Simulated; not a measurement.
# C8La6Pt2, PBE: a self-consistent calculation at fixed positions

Program: an electronic-structure code (development build), plane waves with its own PAW datasets. The cell is a known structure type with other elements put in, then strained and with its atoms displaced. It was generated, and needn't be a real material.

## Input

Lengths are in Å, energies in eV and positions fractional. Keys for the starting density, mixing and convergence are left out.

```yaml
crystal:
  lattice:
    - [6.461961, 0.065327, 0.079113]
    - [3.159502, -6.806863, -0.007004]
    - [1.713815, -0.022794, -6.150388]
  atoms:
    - { symbol: C, position: [0.296593, 0.262926, 0.908664] }
    - { symbol: C, position: [0.439423, 0.271198, 0.070504] }
    - { symbol: C, position: [0.719469, 0.740972, 0.066843] }
    - { symbol: C, position: [0.539302, 0.731621, 0.934425] }
    - { symbol: La, position: [0.322284, 0.372885, 0.508063] }
    - { symbol: La, position: [0.706596, 0.617489, 0.48575] }
    - { symbol: La, position: [0.777157, 0.999559, 0.755911] }
    - { symbol: La, position: [0.238984, 0.006032, 0.249197] }
    - { symbol: C, position: [0.053747, 0.736825, 0.42762] }
    - { symbol: C, position: [0.191177, 0.751277, 0.574542] }
    - { symbol: C, position: [0.957556, 0.261335, 0.58121] }
    - { symbol: C, position: [0.797638, 0.247626, 0.425843] }
    - { symbol: Pt, position: [0.263733, 0.0021, 0.753522] }
    - { symbol: Pt, position: [0.733607, 0.990538, 0.287356] }
    - { symbol: La, position: [0.188358, 0.619338, 0.026924] }
    - { symbol: La, position: [0.807208, 0.381026, 0.015451] }
kpoints:
  mp_grid: { grid: [3, 3, 3], shift: [0.5, 0.5, 0.5] }
magnetization:
  spin_polarized: false
scf:
  occupations: { method: fermi_dirac, width: 0.0385 }
  lower_state_search: "off"
hamiltonian:
  pseudopotentials: { kind: paw }
  xc: pbe
basis:
  ecutwfc: 420
```

## Result

- Free energy: -64553.4784 eV per cell, -4034.5924 eV per atom (its zero depends on the PAW datasets)
- Energy extrapolated to zero smearing: -64553.4506 eV per cell
- Valence electrons: 134
- k-points at the start of the run: 14
- Spin: not polarised

Electrons near each atom are the smooth valence density's integral over a sphere (radii in Å: C 1.06, La 1.40, Pt 1.40). The spheres may overlap, only waves up to 11 Å⁻¹ are summed, and the values aren't ionic charges.

| Atom | Electrons |
|---|---|
| C 1 | 3.77 |
| C 2 | 3.76 |
| C 3 | 3.71 |
| C 4 | 3.68 |
| La 5 | 8.34 |
| La 6 | 8.33 |
| La 7 | 8.35 |
| La 8 | 8.33 |
| C 9 | 3.91 |
| C 10 | 3.85 |
| C 11 | 3.69 |
| C 12 | 3.73 |
| Pt 13 | 16.85 |
| Pt 14 | 16.89 |
| La 15 | 8.38 |
| La 16 | 8.34 |

Long-wave Fourier components of the smooth valence density, as its integral over the cell times exp(-iG·r), in electrons:

| h k l | d, Å | Re | Im |
|---|---|---|---|
| 0 1 0 | 6.838 | 22.6 | 0.04 |
| 0 0 1 | 6.170 | -3.03 | -1.56 |
| 1 0 0 | 5.731 | -0.19 | -0.03 |
| 1 1 0 | 5.631 | -2.69 | 0.79 |
| 1 0 1 | 4.784 | 15.2 | -3.38 |
| 1 1 1 | 4.758 | 15.7 | -2.84 |
| 0 1 1 | 4.611 | -1.43 | 2.31 |
| 0 1 -1 | 4.552 | -5.85 | -1.53 |
| 1 0 -1 | 3.787 | -22.7 | -3.54 |
| 1 1 -1 | 3.741 | -19.8 | -4.29 |
| 1 -1 0 | 3.724 | 0.54 | -1.50 |
| 1 2 0 | 3.642 | -2.79 | -0.54 |
| 0 2 0 | 3.419 | 13.9 | 0.95 |
| 1 -1 1 | 3.410 | 6.21 | -0.67 |

This state isn't known to be the ground state.
